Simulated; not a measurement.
# Nd2Cr2O8, BLYP: a self-consistent calculation at fixed positions

Program: an electronic-structure code (development build), plane waves with its own PAW datasets. The cell is a known structure type with other elements put in, at an estimated volume. It was generated, and needn't be a real material.

## Input

Lengths are in Å, energies in eV and positions fractional. Keys for the starting density, mixing and convergence are left out.

```yaml
crystal:
  lattice:
    - [-3.62172, 3.62172, 3.18111]
    - [3.62172, -3.62172, 3.18111]
    - [3.62172, 3.62172, -3.18111]
  atoms:
    - { symbol: Nd, position: [0.0, 0.0, 0.0] }
    - { symbol: Nd, position: [0.75, 0.25, 0.5] }
    - { symbol: Cr, position: [0.5, 0.5, 0.0] }
    - { symbol: Cr, position: [0.25, 0.75, 0.5] }
    - { symbol: O, position: [0.514, 0.332, 0.182] }
    - { symbol: O, position: [0.082, 0.4, 0.318] }
    - { symbol: O, position: [0.15, 0.332, 0.818] }
    - { symbol: O, position: [0.082, 0.764, 0.682] }
    - { symbol: O, position: [0.236, 0.918, 0.318] }
    - { symbol: O, position: [0.668, 0.486, 0.818] }
    - { symbol: O, position: [0.6, 0.918, 0.682] }
    - { symbol: O, position: [0.668, 0.85, 0.182] }
kpoints:
  mp_grid: { grid: [4, 4, 4], shift: [0.0, 0.0, 0.0] }
magnetization:
  spin_polarized: false
scf:
  occupations: { method: fermi_dirac }
  lower_state_search: "off"
hamiltonian:
  pseudopotentials: { kind: paw }
  xc: blyp
basis:
  ecutwfc: 420
```

## Result

- Free energy: -26035.9650 eV per cell, -2169.6637 eV per atom (its zero depends on the PAW datasets)
- Energy extrapolated to zero smearing: -26035.4281 eV per cell
- Valence electrons: 104
- k-points at the start of the run: 13
- Spin: not polarised

Electrons near each atom are the smooth valence density's integral over a sphere (radii in Å: Nd 1.40, Cr 1.40, O 0.95). The spheres may overlap, only waves up to 11 Å⁻¹ are summed, and the values aren't ionic charges.

| Atom | Electrons |
|---|---|
| Nd 1 | 11.53 |
| Nd 2 | 11.53 |
| Cr 3 | 16.13 |
| Cr 4 | 16.13 |
| O 5 | 5.73 |
| O 6 | 5.73 |
| O 7 | 5.73 |
| O 8 | 5.73 |
| O 9 | 5.73 |
| O 10 | 5.73 |
| O 11 | 5.73 |
| O 12 | 5.73 |

Long-wave Fourier components of the smooth valence density, as its integral over the cell times exp(-iG·r), in electrons:

| h k l | d, Å | Re | Im |
|---|---|---|---|
| 0 1 0 | 4.780 | -3.63 | 3.63 |
| 0 1 -1 | 4.780 | -3.63 | -3.63 |
| 1 0 0 | 4.780 | -3.63 | -3.63 |
| 1 0 -1 | 4.780 | -3.63 | 3.63 |
| 1 -1 -1 | 3.622 | 43.2 | 0.00 |
| 1 -1 1 | 3.622 | 43.2 | 0.00 |
| 0 1 1 | 2.887 | -9.84 | -9.84 |
| 0 1 -2 | 2.887 | -9.84 | 9.84 |
| 1 0 -2 | 2.887 | -9.84 | -9.84 |
| 1 -2 0 | 2.887 | -9.84 | 9.84 |
| 1 -2 1 | 2.887 | -9.84 | -9.84 |
| 2 -1 0 | 2.887 | -9.84 | 9.84 |
| 2 -1 -1 | 2.887 | -9.84 | -9.84 |
| 1 0 1 | 2.887 | -9.84 | 9.84 |

This state isn't known to be the ground state.
